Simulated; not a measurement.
# Se8Ce4Cu4, PBE: a self-consistent calculation at fixed positions

Program: an electronic-structure code (development build), plane waves with its own PAW datasets. The cell is a known structure type with other elements put in, then strained and with its atoms displaced. It was generated, and needn't be a real material.

## Input

Lengths are in Å, energies in eV and positions fractional. Keys for the starting density, mixing and convergence are left out.

```yaml
crystal:
  lattice:
    - [6.726412, -0.028361, 0.015395]
    - [-0.031555, 7.401796, -0.029766]
    - [-0.9212, -0.024089, 7.052968]
  atoms:
    - { symbol: Se, position: [0.59024, 0.267721, 0.008488] }
    - { symbol: Se, position: [0.406886, 0.777026, 0.495359] }
    - { symbol: Se, position: [0.413958, 0.723289, 0.993531] }
    - { symbol: Se, position: [0.589821, 0.222043, 0.502593] }
    - { symbol: Ce, position: [0.306441, 0.053104, 0.209427] }
    - { symbol: Ce, position: [0.690593, 0.560111, 0.293432] }
    - { symbol: Ce, position: [0.695122, 0.951178, 0.798074] }
    - { symbol: Ce, position: [0.30557, 0.44983, 0.694974] }
    - { symbol: Se, position: [0.097232, 0.384471, 0.268858] }
    - { symbol: Se, position: [0.908381, 0.895808, 0.221235] }
    - { symbol: Se, position: [0.907173, 0.606764, 0.715137] }
    - { symbol: Se, position: [0.097839, 0.125508, 0.787986] }
    - { symbol: Cu, position: [0.072727, 0.673231, 0.048213] }
    - { symbol: Cu, position: [0.932552, 0.146479, 0.445613] }
    - { symbol: Cu, position: [0.931149, 0.331803, 0.940861] }
    - { symbol: Cu, position: [0.073942, 0.82772, 0.554047] }
kpoints:
  mp_grid: { grid: [3, 3, 3], shift: [0.5, 0.5, 0.5] }
magnetization:
  spin_polarized: false
scf:
  occupations: { method: fermi_dirac }
  lower_state_search: "off"
hamiltonian:
  pseudopotentials: { kind: paw }
  xc: pbe
basis:
  ecutwfc: 420
```

## Result

- Free energy: -96574.6884 eV per cell, -6035.9180 eV per atom (its zero depends on the PAW datasets)
- Energy extrapolated to zero smearing: -96574.0901 eV per cell
- Valence electrons: 252
- k-points at the start of the run: 14
- Spin: not polarised

Electrons near each atom are the smooth valence density's integral over a sphere (radii in Å: Se 1.40, Ce 1.40, Cu 1.40). The spheres may overlap, only waves up to 11 Å⁻¹ are summed, and the values aren't ionic charges.

| Atom | Electrons |
|---|---|
| Se 1 | 15.17 |
| Se 2 | 15.22 |
| Se 3 | 15.20 |
| Se 4 | 15.18 |
| Ce 5 | 9.35 |
| Ce 6 | 9.31 |
| Ce 7 | 9.32 |
| Ce 8 | 9.32 |
| Se 9 | 15.16 |
| Se 10 | 15.22 |
| Se 11 | 15.19 |
| Se 12 | 15.23 |
| Cu 13 | 18.58 |
| Cu 14 | 18.59 |
| Cu 15 | 18.71 |
| Cu 16 | 18.63 |

Long-wave Fourier components of the smooth valence density, as its integral over the cell times exp(-iG·r), in electrons:

| h k l | d, Å | Re | Im |
|---|---|---|---|
| 0 1 0 | 7.401 | 2.83 | -0.07 |
| 0 0 1 | 7.055 | 0.62 | -0.02 |
| 1 0 0 | 6.671 | 50.0 | -1.86 |
| 1 0 -1 | 5.188 | 0.83 | -0.86 |
| 0 1 -1 | 5.127 | -24.8 | 0.75 |
| 0 1 1 | 5.087 | -24.2 | -5.61 |
| 1 -1 0 | 4.979 | -23.4 | 1.85 |
| 1 1 0 | 4.932 | 25.2 | 1.43 |
| 1 0 1 | 4.566 | 0.82 | 1.35 |
| 1 -1 -1 | 4.251 | -19.2 | 5.74 |
| 1 1 -1 | 4.245 | -21.3 | 0.18 |
| 1 -1 1 | 3.906 | -15.1 | -1.58 |
| 1 1 1 | 3.866 | -13.4 | -4.42 |
| 0 2 0 | 3.701 | -50.4 | -4.15 |

This state isn't known to be the ground state.
